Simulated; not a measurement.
# Br4Se4, PBE: a self-consistent calculation at fixed positions

Program: an electronic-structure code (development build), plane waves with its own PAW datasets. The cell matches entry 7222752 of the Crystallography Open Database, at 1.015 times its volume per atom.

## Input

Lengths are in Å, energies in eV and positions fractional. Keys for the starting density, mixing and convergence are left out.

```yaml
crystal:
  lattice:
    - [-14.13837, 0.0, 0.0]
    - [0.0, -3.388626, 2.667589]
    - [0.0, 3.388626, 2.667589]
  atoms:
    - { symbol: Br, position: [0.83361, 0.9389, 0.0611] }
    - { symbol: Br, position: [0.16639, 0.0611, 0.9389] }
    - { symbol: Br, position: [0.66639, 0.4389, 0.5611] }
    - { symbol: Br, position: [0.33361, 0.5611, 0.4389] }
    - { symbol: Se, position: [0.94816, 0.1849, 0.4403] }
    - { symbol: Se, position: [0.05184, 0.4403, 0.1849] }
    - { symbol: Se, position: [0.55184, 0.6849, 0.9403] }
    - { symbol: Se, position: [0.44816, 0.9403, 0.6849] }
kpoints:
  mp_grid: { grid: [2, 4, 4], shift: [0.0, 0.5, 0.5] }
magnetization:
  spin_polarized: false
scf:
  occupations: { method: fermi_dirac }
  lower_state_search: "off"
hamiltonian:
  pseudopotentials: { kind: paw }
  xc: pbe
basis:
  ecutwfc: 420
```

## Result

- Free energy: -33009.6053 eV per cell, -4126.2007 eV per atom (its zero depends on the PAW datasets)
- Energy extrapolated to zero smearing: -33009.6052 eV per cell
- Valence electrons: 92
- k-points at the start of the run: 12
- Spin: not polarised

Electrons near each atom are the smooth valence density's integral over a sphere (radii in Å: Br 1.40, Se 1.40). The spheres may overlap, only waves up to 11 Å⁻¹ are summed, and the values aren't ionic charges.

| Atom | Electrons |
|---|---|
| Br 1 | 6.03 |
| Br 2 | 6.03 |
| Br 3 | 6.03 |
| Br 4 | 6.03 |
| Se 5 | 14.96 |
| Se 6 | 14.96 |
| Se 7 | 14.96 |
| Se 8 | 14.96 |

Long-wave Fourier components of the smooth valence density, as its integral over the cell times exp(-iG·r), in electrons:

| h k l | d, Å | Re | Im |
|---|---|---|---|
| 2 0 0 | 7.069 | 34.8 | 0.00 |
| 1 0 1 | 4.019 | -4.89 | -30.5 |
| 1 0 -1 | 4.019 | -4.89 | 30.5 |
| 1 1 0 | 4.019 | -4.89 | -30.5 |
| 1 -1 0 | 4.019 | -4.89 | 30.5 |
| 2 1 0 | 3.606 | 3.14 | 19.0 |
| 2 -1 0 | 3.606 | -3.14 | 19.0 |
| 2 0 1 | 3.606 | -3.14 | -19.0 |
| 2 0 -1 | 3.606 | 3.14 | -19.0 |
| 4 0 0 | 3.535 | 5.13 | 0.00 |
| 0 1 -1 | 3.389 | 8.24 | 0.00 |
| 1 1 -1 | 3.295 | -22.4 | 0.00 |
| 1 -1 1 | 3.295 | 22.4 | 0.00 |
| 3 0 1 | 3.132 | -17.8 | -15.9 |

This state isn't known to be the ground state.
